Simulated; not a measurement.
# Br4PdCs2, r2SCAN: a self-consistent calculation at fixed positions

Program: an electronic-structure code (development build), plane waves with its own PAW datasets. The cell is a known structure type with other elements put in, at an estimated volume. It was generated, and needn't be a real material.

## Input

Lengths are in Å, energies in eV and positions fractional. Keys for the starting density, mixing and convergence are left out.

```yaml
crystal:
  lattice:
    - [7.595676, 0.0, 0.0]
    - [0.0, 7.595676, 0.0]
    - [0.0, 0.0, 4.417569]
  atoms:
    - { symbol: Br, position: [0.23323, 0.23323, 0.0] }
    - { symbol: Br, position: [0.76677, 0.23323, 0.0] }
    - { symbol: Br, position: [0.76677, 0.76677, 0.0] }
    - { symbol: Br, position: [0.23323, 0.76677, 0.0] }
    - { symbol: Pd, position: [0.0, 0.0, 0.0] }
    - { symbol: Cs, position: [0.5, 0.0, 0.5] }
    - { symbol: Cs, position: [0.0, 0.5, 0.5] }
kpoints:
  mp_grid: { grid: [3, 3, 4], shift: [0.5, 0.5, 0.5] }
magnetization:
  spin_polarized: false
scf:
  occupations: { method: fermi_dirac }
  lower_state_search: "off"
hamiltonian:
  pseudopotentials: { kind: paw }
  xc: r2scan
basis:
  ecutwfc: 500
```

## Result

- Free energy: -29538.3954 eV per cell, -4219.7708 eV per atom (its zero depends on the PAW datasets)
- Energy extrapolated to zero smearing: -29538.3949 eV per cell
- Valence electrons: 64
- k-points at the start of the run: 6
- Spin: not polarised

Electrons near each atom are the smooth valence density's integral over a sphere (radii in Å: Br 1.40, Pd 1.40, Cs 1.40). The spheres may overlap, only waves up to 11 Å⁻¹ are summed, and the values aren't ionic charges.

| Atom | Electrons |
|---|---|
| Br 1 | 6.13 |
| Br 2 | 6.13 |
| Br 3 | 6.13 |
| Br 4 | 6.13 |
| Pd 5 | 17.18 |
| Cs 6 | 6.71 |
| Cs 7 | 6.71 |

Long-wave Fourier components of the smooth valence density, as the integral over the cell of the density times exp(-iG·r), in electrons:

| h k l | d, Å | Re | Im |
|---|---|---|---|
| 0 1 0 | 7.596 | 19.3 | 0.00 |
| 1 0 0 | 7.596 | 19.3 | 0.00 |
| 1 1 0 | 5.371 | 3.37 | 0.00 |
| 1 -1 0 | 5.371 | 3.37 | 0.00 |
| 0 0 1 | 4.418 | 22.8 | 0.00 |
| 0 1 1 | 3.819 | 15.2 | 0.00 |
| 0 1 -1 | 3.819 | 15.2 | 0.00 |
| 1 0 1 | 3.819 | 15.2 | 0.00 |
| 1 0 -1 | 3.819 | 15.2 | 0.00 |
| 0 2 0 | 3.798 | 6.30 | 0.00 |
| 2 0 0 | 3.798 | 6.30 | 0.00 |
| 1 1 1 | 3.412 | 20.3 | 0.00 |
| 1 1 -1 | 3.412 | 20.3 | 0.00 |
| 1 -1 1 | 3.412 | 20.3 | 0.00 |

This state isn't known to be the ground state.
